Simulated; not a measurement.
# BiBa2Sb2, a composed functional: a self-consistent calculation at fixed positions

Program: an electronic-structure code (development build), plane waves with its own PAW datasets. The cell is a known structure type with other elements put in, at an estimated volume, with no exact symmetry. It was generated, and needn't be a real material.

## Input

Lengths are in Å, energies in eV and positions fractional. Keys for the starting density, mixing and convergence are left out.

```yaml
crystal:
  lattice:
    - [-2.52187659, 3.98286099, 5.13134621]
    - [4.90403291, 0.02624967, -0.08816381]
    - [2.56389523, 3.88687472, -5.03642485]
  atoms:
    - { symbol: Bi, position: [0.994693, 0.019122, 0.005564] }
    - { symbol: Ba, position: [0.702185, 0.23514, 0.275747] }
    - { symbol: Ba, position: [0.285035, 0.809744, 0.715247] }
    - { symbol: Sb, position: [0.67221, 0.484988, 0.723867] }
    - { symbol: Sb, position: [0.292285, 0.505689, 0.284918] }
kpoints:
  mp_grid: { grid: [3, 4, 3], shift: [0.0, 0.5, 0.0] }
magnetization:
  spin_polarized: false
scf:
  occupations: { method: fermi_dirac }
  lower_state_search: "off"
hamiltonian:
  pseudopotentials: { kind: paw }
  xc: { exchange: r2scan, correlation: pbe }
basis:
  ecutwfc: 500
```

## Result

- Free energy: -37339.3610 eV per cell, -7467.8722 eV per atom (its zero depends on the PAW datasets)
- Energy extrapolated to zero smearing: -37339.3288 eV per cell
- Valence electrons: 65
- k-points at the start of the run: 18
- Spin: not polarised

Electrons near each atom are the smooth valence density's integral over a sphere (radii in Å: Bi 1.40, Ba 1.40, Sb 1.40). The spheres may overlap, only waves up to 11 Å⁻¹ are summed, and the values aren't ionic charges.

| Atom | Electrons |
|---|---|
| Bi 1 | 12.74 |
| Ba 2 | 7.34 |
| Ba 3 | 7.35 |
| Sb 4 | 13.08 |
| Sb 5 | 13.08 |

Long-wave Fourier components of the smooth valence density, as its integral over the cell times exp(-iG·r), in electrons:

| h k l | d, Å | Re | Im |
|---|---|---|---|
| 1 0 0 | 6.275 | -0.73 | -0.80 |
| 0 0 1 | 6.128 | 4.91 | -0.36 |
| 1 0 -1 | 5.036 | 23.7 | 3.99 |
| 1 -1 -1 | 4.471 | -9.71 | -0.10 |
| 0 1 0 | 4.346 | -9.54 | -2.34 |
| 0 1 1 | 4.181 | 5.46 | -0.39 |
| 1 -1 0 | 4.139 | 6.75 | 0.24 |
| 1 0 1 | 3.934 | 1.89 | -0.87 |
| 2 -1 -1 | 3.268 | 24.1 | 5.20 |
| 1 -1 -2 | 3.246 | 16.7 | 2.94 |
| 1 1 0 | 3.189 | 22.8 | -0.24 |
| 2 0 0 | 3.138 | -11.3 | -2.94 |
| 0 1 -1 | 3.132 | 17.0 | -1.67 |
| 2 0 -1 | 3.116 | 3.38 | -1.31 |

This state isn't known to be the ground state.
